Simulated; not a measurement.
# F6SiCs2, r2SCAN: a self-consistent calculation at fixed positions

Program: an electronic-structure code (development build), plane waves with its own PAW datasets. The cell is a known structure type with other elements put in, then strained and with its atoms displaced. It was generated, and needn't be a real material.

## Input

Lengths are in Å, energies in eV and positions fractional. Keys for the starting density, mixing and convergence are left out.

```yaml
crystal:
  lattice:
    - [-0.005426, 4.155717, 4.226481]
    - [4.148321, -0.005879, 4.226933]
    - [4.092496, 4.100345, 0.049946]
  atoms:
    - { symbol: F, position: [0.793461, 0.218143, 0.218024] }
    - { symbol: F, position: [0.18321, 0.798121, 0.230428] }
    - { symbol: F, position: [0.198752, 0.808051, 0.815637] }
    - { symbol: F, position: [0.784745, 0.207746, 0.794834] }
    - { symbol: F, position: [0.211708, 0.177745, 0.824626] }
    - { symbol: F, position: [0.772886, 0.795082, 0.236925] }
    - { symbol: Si, position: [0.02044, 0.989577, 0.989064] }
    - { symbol: Cs, position: [0.243979, 0.246559, 0.225158] }
    - { symbol: Cs, position: [0.747946, 0.741504, 0.762613] }
kpoints:
  mp_grid: { grid: [4, 4, 4], shift: [0.0, 0.5, 0.0] }
magnetization:
  spin_polarized: false
scf:
  occupations: { method: fermi_dirac }
  lower_state_search: "off"
hamiltonian:
  pseudopotentials: { kind: paw }
  xc: r2scan
basis:
  ecutwfc: 500
```

## Result

- Free energy: -16880.8212 eV per cell, -1875.6468 eV per atom (its zero depends on the PAW datasets)
- Energy extrapolated to zero smearing: -16880.8212 eV per cell
- Valence electrons: 64
- k-points at the start of the run: 32
- Spin: not polarised

Electrons near each atom are the smooth valence density's integral over a sphere (radii in Å: F 0.96, Si 1.40, Cs 1.40). The spheres may overlap, only waves up to 11 Å⁻¹ are summed, and the values aren't ionic charges.

| Atom | Electrons |
|---|---|
| F 1 | 6.77 |
| F 2 | 6.85 |
| F 3 | 6.97 |
| F 4 | 6.79 |
| F 5 | 6.90 |
| F 6 | 6.77 |
| Si 7 | 8.46 |
| Cs 8 | 6.76 |
| Cs 9 | 6.75 |

Long-wave Fourier components of the smooth valence density, as the integral over the cell of the density times exp(-iG·r), in electrons:

| h k l | d, Å | Re | Im |
|---|---|---|---|
| 0 1 0 | 4.818 | 13.7 | 0.10 |
| 1 0 0 | 4.817 | 12.4 | 0.53 |
| 1 1 1 | 4.808 | 11.1 | -0.98 |
| 0 0 1 | 4.732 | 13.2 | -1.27 |
| 1 1 0 | 4.201 | 6.22 | -1.84 |
| 1 0 1 | 4.130 | 5.88 | -3.75 |
| 0 1 1 | 4.123 | 6.50 | -1.11 |
| 2 1 1 | 2.963 | -1.60 | -1.79 |
| 1 2 1 | 2.961 | -0.12 | 2.69 |
| 1 -1 0 | 2.940 | -0.75 | -2.70 |
| 0 1 -1 | 2.928 | -0.66 | -2.73 |
| 1 0 -1 | 2.925 | -1.27 | -1.83 |
| 1 1 2 | 2.896 | -1.79 | 1.23 |
| 2 2 1 | 2.538 | -1.24 | -0.92 |

This state isn't known to be the ground state.
